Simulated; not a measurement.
# H6Sn2Cs2, r2SCAN: a self-consistent calculation at fixed positions

Program: an electronic-structure code (development build), plane waves with its own PAW datasets. The cell is a known structure type with other elements put in, at an estimated volume. It was generated, and needn't be a real material.

## Input

Lengths are in Å, energies in eV and positions fractional. Keys for the starting density, mixing and convergence are left out.

```yaml
crystal:
  lattice:
    - [6.663177, 0.0, 0.0]
    - [0.0, 6.663177, 0.0]
    - [0.0, 0.0, 4.731527]
  atoms:
    - { symbol: H, position: [0.0, 0.0, 0.0] }
    - { symbol: H, position: [0.5, 0.5, 0.0] }
    - { symbol: H, position: [0.7763, 0.2763, 0.5] }
    - { symbol: H, position: [0.7237, 0.7763, 0.5] }
    - { symbol: H, position: [0.2237, 0.7237, 0.5] }
    - { symbol: H, position: [0.2763, 0.2237, 0.5] }
    - { symbol: Sn, position: [0.0, 0.0, 0.5] }
    - { symbol: Sn, position: [0.5, 0.5, 0.5] }
    - { symbol: Cs, position: [0.5, 0.0, 0.0] }
    - { symbol: Cs, position: [0.0, 0.5, 0.0] }
kpoints:
  mp_grid: { grid: [3, 3, 4], shift: [0.5, 0.5, 0.0] }
magnetization:
  spin_polarized: false
scf:
  occupations: { method: fermi_dirac }
  lower_state_search: "off"
hamiltonian:
  pseudopotentials: { kind: paw }
  xc: r2scan
basis:
  ecutwfc: 500
```

## Result

- Free energy: -23543.5094 eV per cell, -2354.3509 eV per atom (its zero depends on the PAW datasets)
- Energy extrapolated to zero smearing: -23543.4747 eV per cell
- Valence electrons: 52
- k-points at the start of the run: 9
- Spin: not polarised

Electrons near each atom are the smooth valence density's integral over a sphere (radii in Å: H 0.66, Sn 1.40, Cs 1.40). The spheres may overlap, only waves up to 11 Å⁻¹ are summed, and the values aren't ionic charges.

| Atom | Electrons |
|---|---|
| H 1 | 0.58 |
| H 2 | 0.58 |
| H 3 | 0.58 |
| H 4 | 0.58 |
| H 5 | 0.58 |
| H 6 | 0.58 |
| Sn 7 | 12.00 |
| Sn 8 | 12.00 |
| Cs 9 | 6.68 |
| Cs 10 | 6.68 |

Long-wave Fourier components of the smooth valence density, as its integral over the cell times exp(-iG·r), in electrons:

| h k l | d, Å | Re | Im |
|---|---|---|---|
| 0 0 1 | 4.731 | -12.6 | 0.00 |
| 1 1 0 | 4.712 | 12.4 | 0.00 |
| 1 -1 0 | 4.712 | 12.4 | 0.00 |
| 1 1 1 | 3.339 | -23.2 | 0.00 |
| 1 1 -1 | 3.339 | -23.2 | 0.00 |
| 1 -1 1 | 3.339 | -23.2 | 0.00 |
| 1 -1 -1 | 3.339 | -23.2 | 0.00 |
| 0 2 0 | 3.332 | 23.4 | 0.00 |
| 2 0 0 | 3.332 | 23.4 | 0.00 |
| 1 2 0 | 2.980 | -0.97 | 0.00 |
| 1 -2 0 | 2.980 | 0.97 | 0.00 |
| 2 1 0 | 2.980 | 0.97 | 0.00 |
| 2 -1 0 | 2.980 | -0.97 | 0.00 |
| 0 2 1 | 2.724 | -6.12 | 0.00 |

This state isn't known to be the ground state.
